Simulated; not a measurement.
# Fe2Se8Mo6, a composed functional: a self-consistent calculation at fixed positions

Program: an electronic-structure code (development build), plane waves with its own PAW datasets. The cell is a known structure type with other elements put in, then strained and with its atoms displaced. It was generated, and needn't be a real material.

## Input

Lengths are in Å, energies in eV and positions fractional. Keys for the starting density, mixing and convergence are left out.

```yaml
crystal:
  lattice:
    - [6.760364, -0.032375, 0.022473]
    - [-0.188231, 6.483016, 0.101402]
    - [-0.838871, -0.587209, 6.612627]
  atoms:
    - { symbol: Fe, position: [0.10354, 0.015923, 0.851042] }
    - { symbol: Fe, position: [0.923708, 0.994576, 0.143311] }
    - { symbol: Se, position: [0.1091, 0.725534, 0.362685] }
    - { symbol: Se, position: [0.872102, 0.264976, 0.639985] }
    - { symbol: Se, position: [0.228467, 0.188262, 0.167578] }
    - { symbol: Se, position: [0.789895, 0.801177, 0.81627] }
    - { symbol: Se, position: [0.372973, 0.113285, 0.715108] }
    - { symbol: Se, position: [0.610737, 0.841848, 0.285039] }
    - { symbol: Se, position: [0.731641, 0.372956, 0.14918] }
    - { symbol: Se, position: [0.26453, 0.635124, 0.840671] }
    - { symbol: Mo, position: [0.220983, 0.415212, 0.526625] }
    - { symbol: Mo, position: [0.784148, 0.593808, 0.455068] }
    - { symbol: Mo, position: [0.375731, 0.528579, 0.246829] }
    - { symbol: Mo, position: [0.608574, 0.451003, 0.77884] }
    - { symbol: Mo, position: [0.550932, 0.224057, 0.407589] }
    - { symbol: Mo, position: [0.466136, 0.768512, 0.612085] }
kpoints:
  mp_grid: { grid: [3, 3, 3], shift: [0.0, 0.5, 0.0] }
magnetization:
  spin_polarized: false
scf:
  occupations: { method: cold, width: 0.0623 }
  lower_state_search: "off"
hamiltonian:
  pseudopotentials: { kind: paw }
  xc: { exchange: r2scan, correlation: pbesol }
basis:
  ecutwfc: 500
```

## Result

- Free energy: -82702.8336 eV per cell, -5168.9271 eV per atom (its zero depends on the PAW datasets)
- Energy extrapolated to zero smearing: -82702.8323 eV per cell
- Valence electrons: 244
- k-points at the start of the run: 14
- Spin: not polarised

Electrons near each atom are the smooth valence density's integral over a sphere (radii in Å: Fe 1.40, Se 1.40, Mo 1.40). The spheres may overlap, only waves up to 11 Å⁻¹ are summed, and the values aren't ionic charges.

| Atom | Electrons |
|---|---|
| Fe 1 | 15.79 |
| Fe 2 | 15.50 |
| Se 3 | 15.47 |
| Se 4 | 15.40 |
| Se 5 | 15.49 |
| Se 6 | 15.40 |
| Se 7 | 15.55 |
| Se 8 | 15.57 |
| Se 9 | 15.41 |
| Se 10 | 15.42 |
| Mo 11 | 13.05 |
| Mo 12 | 13.09 |
| Mo 13 | 13.13 |
| Mo 14 | 12.90 |
| Mo 15 | 12.99 |
| Mo 16 | 13.15 |

Long-wave Fourier components of the smooth valence density, as its integral over the cell times exp(-iG·r), in electrons:

| h k l | d, Å | Re | Im |
|---|---|---|---|
| 1 0 0 | 6.704 | -9.50 | -2.01 |
| 0 0 1 | 6.624 | -18.4 | 1.36 |
| 0 1 0 | 6.465 | -5.66 | 1.61 |
| 1 0 -1 | 5.035 | 9.79 | -0.80 |
| 0 1 -1 | 4.806 | 24.8 | -7.12 |
| 1 -1 0 | 4.756 | 24.5 | -4.47 |
| 1 1 0 | 4.558 | 16.6 | -3.37 |
| 0 1 1 | 4.466 | 19.6 | 1.81 |
| 1 0 1 | 4.444 | 24.7 | -2.67 |
| 1 1 -1 | 4.019 | 4.45 | -5.79 |
| 1 -1 -1 | 3.928 | 24.2 | -0.30 |
| 1 -1 1 | 3.802 | 31.5 | -6.70 |
| 1 1 1 | 3.537 | 38.5 | -2.37 |
| 2 0 0 | 3.352 | -29.6 | -0.32 |

This state isn't known to be the ground state.
